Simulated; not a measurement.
# Te2Cd, PBEsol: a self-consistent calculation at fixed positions

Program: an electronic-structure code (development build), plane waves with its own PAW datasets. The cell is a known structure type with other elements put in, then strained and with its atoms displaced. It was generated, and needn't be a real material.

## Input

Lengths are in Å, energies in eV and positions fractional. Keys for the starting density, mixing and convergence are left out.

```yaml
crystal:
  lattice:
    - [3.30824, -0.00187, -0.083794]
    - [-0.00187, 3.352536, 0.113749]
    - [-0.172887, 0.234693, 7.430973]
  atoms:
    - { symbol: Te, position: [0.505699, 0.520321, 0.302637] }
    - { symbol: Te, position: [0.469131, 0.478644, 0.679636] }
    - { symbol: Cd, position: [0.022521, 0.039637, 0.016567] }
kpoints:
  mp_grid: { grid: [5, 5, 3], shift: [0.5, 0.0, 0.0] }
magnetization:
  spin_polarized: false
scf:
  occupations: { method: fermi_dirac }
  lower_state_search: "off"
hamiltonian:
  pseudopotentials: { kind: paw }
  xc: pbesol
basis:
  ecutwfc: 420
```

## Result

- Free energy: -21986.3884 eV per cell, -7328.7961 eV per atom (its zero depends on the PAW datasets)
- Energy extrapolated to zero smearing: -21986.3587 eV per cell
- Valence electrons: 52
- k-points at the start of the run: 38
- Spin: not polarised

Electrons near each atom are the smooth valence density's integral over a sphere (radii in Å: Te 1.40, Cd 1.40). The spheres may overlap, only waves up to 11 Å⁻¹ are summed, and the values aren't ionic charges.

| Atom | Electrons |
|---|---|
| Te 1 | 14.03 |
| Te 2 | 13.98 |
| Cd 3 | 18.67 |

Long-wave Fourier components of the smooth valence density, as its integral over the cell times exp(-iG·r), in electrons:

| h k l | d, Å | Re | Im |
|---|---|---|---|
| 0 0 1 | 7.412 | 7.59 | -2.52 |
| 0 0 2 | 3.706 | -0.78 | -4.88 |
| 0 1 0 | 3.347 | -6.25 | -3.61 |
| 1 0 0 | 3.305 | -5.90 | -3.60 |
| 0 1 1 | 3.128 | 22.5 | -4.20 |
| 1 0 -1 | 3.075 | 18.8 | -0.39 |
| 0 1 -1 | 2.978 | 17.9 | -2.19 |
| 1 0 1 | 2.966 | 21.7 | -2.05 |
| 0 1 2 | 2.569 | 20.6 | -4.16 |
| 1 0 -2 | 2.529 | 24.3 | 0.38 |
| 0 0 3 | 2.471 | 25.0 | -1.18 |
| 1 0 2 | 2.409 | 19.9 | -2.07 |
| 0 1 -2 | 2.407 | 23.2 | -1.75 |
| 1 1 0 | 2.353 | 24.3 | -3.04 |

This state isn't known to be the ground state.
